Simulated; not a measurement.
# Ce2Si2Os2, PBE +U: a self-consistent calculation at fixed positions

Program: an electronic-structure code (development build), plane waves with its own PAW datasets. The cell is strained, with displaced atoms. It was generated, and needn't be a real material.

## Input

Lengths are in Å, energies in eV and positions fractional. Keys for the starting density, mixing and convergence are left out.

```yaml
crystal:
  lattice:
    - [4.125618, -0.071973, -0.04248]
    - [-0.071973, 4.113559, -0.106353]
    - [-0.070916, -0.177545, 6.893418]
  atoms:
    - { symbol: Ce, position: [0.310423, 0.208978, 0.683549], spin: 1.0 }
    - { symbol: Ce, position: [0.799191, 0.735987, 0.320682], spin: 1.0 }
    - { symbol: Si, position: [0.25441, 0.261763, 0.196405] }
    - { symbol: Si, position: [0.697748, 0.747926, 0.820311] }
    - { symbol: Os, position: [0.767781, 0.277026, 0.014014], spin: 2.0 }
    - { symbol: Os, position: [0.238959, 0.746645, 0.00583], spin: 2.0 }
kpoints:
  mp_grid: { grid: [5, 5, 3], shift: [0.0, 0.0, 0.5] }
magnetization:
  spin_polarized: true
scf:
  occupations: { method: fermi_dirac }
hamiltonian:
  pseudopotentials: { kind: paw }
  xc: pbe
  hubbard:
    projectors: all-electron-ortho-atomic
    sites: [{ species: Ce, l: f, u_eff: 3.65 }]
basis:
  ecutwfc: 420
```

## Result

- Free energy: -37192.8051 eV per cell, -6198.8008 eV per atom (its zero depends on the PAW datasets)
- Energy extrapolated to zero smearing: -37192.7319 eV per cell
- Valence electrons: 64
- k-points at the start of the run: 38
- Spin: collinear
- Total spin moment of the cell: about 2.1 μB

Electrons near each atom are the smooth valence density's integral over a sphere (radii in Å: Ce 1.40, Si 1.40, Os 1.40). The spheres may overlap, only waves up to 11 Å⁻¹ are summed, and the values aren't ionic charges. The spin moments are the program's own, from other spheres that don't overlap.

| Atom | Electrons | Spin moment, μB |
|---|---|---|
| Ce 1 | 9.52 | 0.95 |
| Ce 2 | 9.55 | 0.94 |
| Si 3 | 4.04 | 0.00 |
| Si 4 | 4.06 | 0.00 |
| Os 5 | 15.26 | -0.03 |
| Os 6 | 15.26 | -0.01 |

Long-wave Fourier components of the smooth valence density, as its integral over the cell times exp(-iG·r), in electrons:

| h k l | d, Å | Re | Im |
|---|---|---|---|
| 0 0 1 | 6.885 | 22.8 | -1.80 |
| 1 0 0 | 4.123 | 0.87 | 0.01 |
| 0 1 0 | 4.107 | -1.27 | 0.38 |
| 0 1 -1 | 3.611 | -9.56 | -2.03 |
| 1 0 -1 | 3.572 | -5.93 | 4.15 |
| 1 0 1 | 3.504 | 9.38 | -4.35 |
| 0 1 1 | 3.449 | 4.38 | 2.21 |
| 0 0 2 | 3.443 | 10.6 | -2.13 |
| 1 -1 0 | 2.963 | -8.11 | -4.92 |
| 1 1 0 | 2.859 | 6.78 | -0.49 |
| 1 -1 1 | 2.744 | -18.3 | 1.34 |
| 0 1 -2 | 2.709 | 5.54 | 1.07 |
| 1 -1 -1 | 2.701 | -18.9 | 0.15 |
| 1 1 -1 | 2.690 | 17.8 | -1.13 |

This state isn't known to be the ground state. An open f shell has many self-consistent states, and a run often ends in a higher one.
